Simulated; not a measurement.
# O6NiEu2Ta, r2SCAN: a self-consistent calculation at fixed positions

Program: an electronic-structure code (development build), plane waves with its own PAW datasets. The cell is a known structure type with other elements put in, at an estimated volume. It was generated, and needn't be a real material.

## Input

Lengths are in Å, energies in eV and positions fractional. Keys for the starting density, mixing and convergence are left out.

```yaml
crystal:
  lattice:
    - [0.0, 3.939651, 3.939651]
    - [3.939651, 0.0, 3.939651]
    - [3.939651, 3.939651, 0.0]
  atoms:
    - { symbol: O, position: [0.75, 0.25, 0.25] }
    - { symbol: O, position: [0.25, 0.75, 0.25] }
    - { symbol: O, position: [0.25, 0.75, 0.75] }
    - { symbol: O, position: [0.75, 0.25, 0.75] }
    - { symbol: O, position: [0.25, 0.25, 0.75] }
    - { symbol: O, position: [0.75, 0.75, 0.25] }
    - { symbol: Ni, position: [0.5, 0.5, 0.5], spin: 2.0 }
    - { symbol: Eu, position: [0.25, 0.25, 0.25], spin: -7.0 }
    - { symbol: Eu, position: [0.75, 0.75, 0.75], spin: -7.0 }
    - { symbol: Ta, position: [0.0, 0.0, 0.0] }
kpoints:
  mp_grid: { grid: [4, 4, 4], shift: [0.0, 0.0, 0.0] }
magnetization:
  spin_polarized: true
scf:
  occupations: { method: gaussian, width: 0.1498 }
hamiltonian:
  pseudopotentials: { kind: paw }
  xc: r2scan
basis:
  ecutwfc: 500
```

## Result

- Free energy: -36774.3671 eV per cell, -3677.4367 eV per atom (its zero depends on the PAW datasets)
- Energy extrapolated to zero smearing: -36774.3121 eV per cell
- Valence electrons: 101
- k-points at the start of the run: 36 (the crystal's symmetry wasn't imposed)
- Spin: collinear
- Total spin moment of the cell: about -11.3 μB

Electrons near each atom are the smooth valence density's integral over a sphere (radii in Å: O 0.95, Ni 1.38, Eu 1.40, Ta 1.40). The spheres may overlap, only waves up to 11 Å⁻¹ are summed, and the values aren't ionic charges. The spin moments are the program's own, from other spheres that don't overlap.

| Atom | Electrons | Spin moment, μB |
|---|---|---|
| O 1 | 5.78 | 0.07 |
| O 2 | 5.78 | 0.06 |
| O 3 | 5.78 | 0.07 |
| O 4 | 5.78 | 0.06 |
| O 5 | 5.78 | 0.07 |
| O 6 | 5.78 | 0.07 |
| Ni 7 | 18.22 | 1.56 |
| Eu 8 | 14.62 | -6.55 |
| Eu 9 | 14.61 | -6.53 |
| Ta 10 | 12.11 | 0.02 |

Long-wave Fourier components of the smooth valence density, as its integral over the cell times exp(-iG·r), in electrons:

| h k l | d, Å | Re | Im |
|---|---|---|---|
| 0 1 0 | 4.549 | -6.41 | -0.01 |
| 1 0 0 | 4.549 | -6.41 | -0.01 |
| 0 0 1 | 4.549 | -6.41 | -0.01 |
| 1 1 1 | 4.549 | -6.41 | 0.01 |
| 1 1 0 | 3.940 | 10.1 | 0.00 |
| 0 1 1 | 3.940 | 10.1 | 0.00 |
| 1 0 1 | 3.940 | 10.1 | 0.00 |
| 0 1 -1 | 2.786 | 28.3 | 0.00 |
| 1 0 -1 | 2.786 | 28.3 | 0.00 |
| 1 2 1 | 2.786 | 28.3 | 0.00 |
| 1 -1 0 | 2.786 | 28.3 | 0.00 |
| 2 1 1 | 2.786 | 28.3 | 0.00 |
| 1 1 2 | 2.786 | 28.3 | 0.00 |
| 0 2 1 | 2.376 | -7.14 | 0.01 |

A later search on this cell and these settings reached a state 1.4 meV per atom lower, so the state above isn't the ground state.
